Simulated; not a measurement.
# ScGe11O24, PBE: a self-consistent calculation at fixed positions

Program: an electronic-structure code (development build), plane waves with its own PAW datasets. The cell is a crystal's, with a point defect. It was generated, and needn't be a real material.

## Input

Lengths are in Å, energies in eV and positions fractional. Keys for the starting density, mixing and convergence are left out.

```yaml
crystal:
  lattice:
    - [4.44961009, 4.44961009, 0.0]
    - [-4.44961009, 4.44961009, 0.0]
    - [0.0, 0.0, 8.81022798]
  atoms:
    - { symbol: Sc, position: [0.0, 0.0, 0.0] }
    - { symbol: Ge, position: [0.0, 0.0, 0.333333333] }
    - { symbol: Ge, position: [0.0, 0.0, 0.666666667] }
    - { symbol: Ge, position: [0.5, 0.5, 0.0] }
    - { symbol: Ge, position: [0.5, 0.5, 0.333333333] }
    - { symbol: Ge, position: [0.5, 0.5, 0.666666667] }
    - { symbol: Ge, position: [0.5, 0.0, 0.166666667] }
    - { symbol: Ge, position: [0.5, 0.0, 0.5] }
    - { symbol: Ge, position: [0.5, 0.0, 0.833333333] }
    - { symbol: Ge, position: [0.0, 0.5, 0.166666667] }
    - { symbol: Ge, position: [0.0, 0.5, 0.5] }
    - { symbol: Ge, position: [0.0, 0.5, 0.833333333] }
    - { symbol: O, position: [0.304, 0.0, 0.0], spin: 0.1667 }
    - { symbol: O, position: [0.304, 0.0, 0.333333333] }
    - { symbol: O, position: [0.304, 0.0, 0.666666667] }
    - { symbol: O, position: [0.804, 0.5, 0.0] }
    - { symbol: O, position: [0.804, 0.5, 0.333333333] }
    - { symbol: O, position: [0.804, 0.5, 0.666666667] }
    - { symbol: O, position: [0.696, 0.0, 0.0], spin: 0.1667 }
    - { symbol: O, position: [0.696, 0.0, 0.333333333] }
    - { symbol: O, position: [0.696, 0.0, 0.666666667] }
    - { symbol: O, position: [0.196, 0.5, 0.0] }
    - { symbol: O, position: [0.196, 0.5, 0.333333333] }
    - { symbol: O, position: [0.196, 0.5, 0.666666667] }
    - { symbol: O, position: [0.5, 0.696, 0.166666667] }
    - { symbol: O, position: [0.5, 0.696, 0.5] }
    - { symbol: O, position: [0.5, 0.696, 0.833333333] }
    - { symbol: O, position: [0.0, 0.196, 0.166666667], spin: 0.1667 }
    - { symbol: O, position: [0.0, 0.196, 0.5] }
    - { symbol: O, position: [0.0, 0.196, 0.833333333], spin: 0.1667 }
    - { symbol: O, position: [0.5, 0.304, 0.166666667] }
    - { symbol: O, position: [0.5, 0.304, 0.5] }
    - { symbol: O, position: [0.5, 0.304, 0.833333333] }
    - { symbol: O, position: [0.0, 0.804, 0.166666667], spin: 0.1667 }
    - { symbol: O, position: [0.0, 0.804, 0.5] }
    - { symbol: O, position: [0.0, 0.804, 0.833333333], spin: 0.1667 }
kpoints:
  mp_grid: { grid: [3, 3, 2], shift: [0.5, 0.5, 0.0] }
magnetization:
  spin_polarized: true
scf:
  occupations: { method: fermi_dirac, width: 0.034 }
hamiltonian:
  pseudopotentials: { kind: paw }
  xc: pbe
basis:
  ecutwfc: 420
```

## Result

- Free energy: -62998.0258 eV per cell, -1749.9452 eV per atom (its zero depends on the PAW datasets)
- Energy extrapolated to zero smearing: -62998.0182 eV per cell
- Valence electrons: 309
- k-points at the start of the run: 8
- Spin: collinear, with every site's spin moment under 0.01 μB

Electrons near each atom are the smooth valence density's integral over a sphere (radii in Å: Sc 1.40, Ge 1.40, O 0.95). The spheres may overlap, only waves up to 11 Å⁻¹ are summed, and the values aren't ionic charges.

| Atom | Electrons |
|---|---|
| Sc 1 | 11.38 |
| Ge 2 | 14.16 |
| Ge 3 | 14.16 |
| Ge 4 | 14.14 |
| Ge 5 | 14.15 |
| Ge 6 | 14.15 |
| Ge 7 | 14.17 |
| Ge 8 | 14.14 |
| Ge 9 | 14.17 |
| Ge 10 | 14.17 |
| Ge 11 | 14.13 |
| Ge 12 | 14.17 |
| O 13 | 5.79 |
| O 14 | 5.78 |
| O 15 | 5.78 |
| O 16 | 5.78 |
| O 17 | 5.78 |
| O 18 | 5.78 |
| O 19 | 5.79 |
| O 20 | 5.78 |
| O 21 | 5.78 |
| O 22 | 5.78 |
| O 23 | 5.78 |
| O 24 | 5.78 |
| O 25 | 5.78 |
| O 26 | 5.79 |
| O 27 | 5.78 |
| O 28 | 5.80 |
| O 29 | 5.79 |
| O 30 | 5.80 |
| O 31 | 5.78 |
| O 32 | 5.79 |
| O 33 | 5.78 |
| O 34 | 5.80 |
| O 35 | 5.79 |
| O 36 | 5.80 |

Long-wave Fourier components of the smooth valence density, as its integral over the cell times exp(-iG·r), in electrons:

| h k l | d, Å | Re | Im |
|---|---|---|---|
| 0 0 1 | 8.810 | -2.95 | 0.00 |
| 0 1 0 | 6.293 | -2.94 | 0.00 |
| 1 0 0 | 6.293 | -2.90 | 0.00 |
| 0 1 1 | 5.121 | -2.93 | 0.00 |
| 0 1 -1 | 5.121 | -2.93 | 0.00 |
| 1 0 1 | 5.121 | -3.00 | 0.00 |
| 1 0 -1 | 5.121 | -3.00 | 0.00 |
| 1 1 0 | 4.450 | -3.03 | 0.00 |
| 1 -1 0 | 4.450 | -3.03 | 0.00 |
| 0 0 2 | 4.405 | -3.05 | 0.00 |
| 1 1 1 | 3.972 | -3.05 | 0.00 |
| 1 1 -1 | 3.972 | -3.05 | 0.00 |
| 1 -1 1 | 3.972 | -3.05 | 0.00 |
| 1 -1 -1 | 3.972 | -3.05 | 0.00 |

This state isn't known to be the ground state.
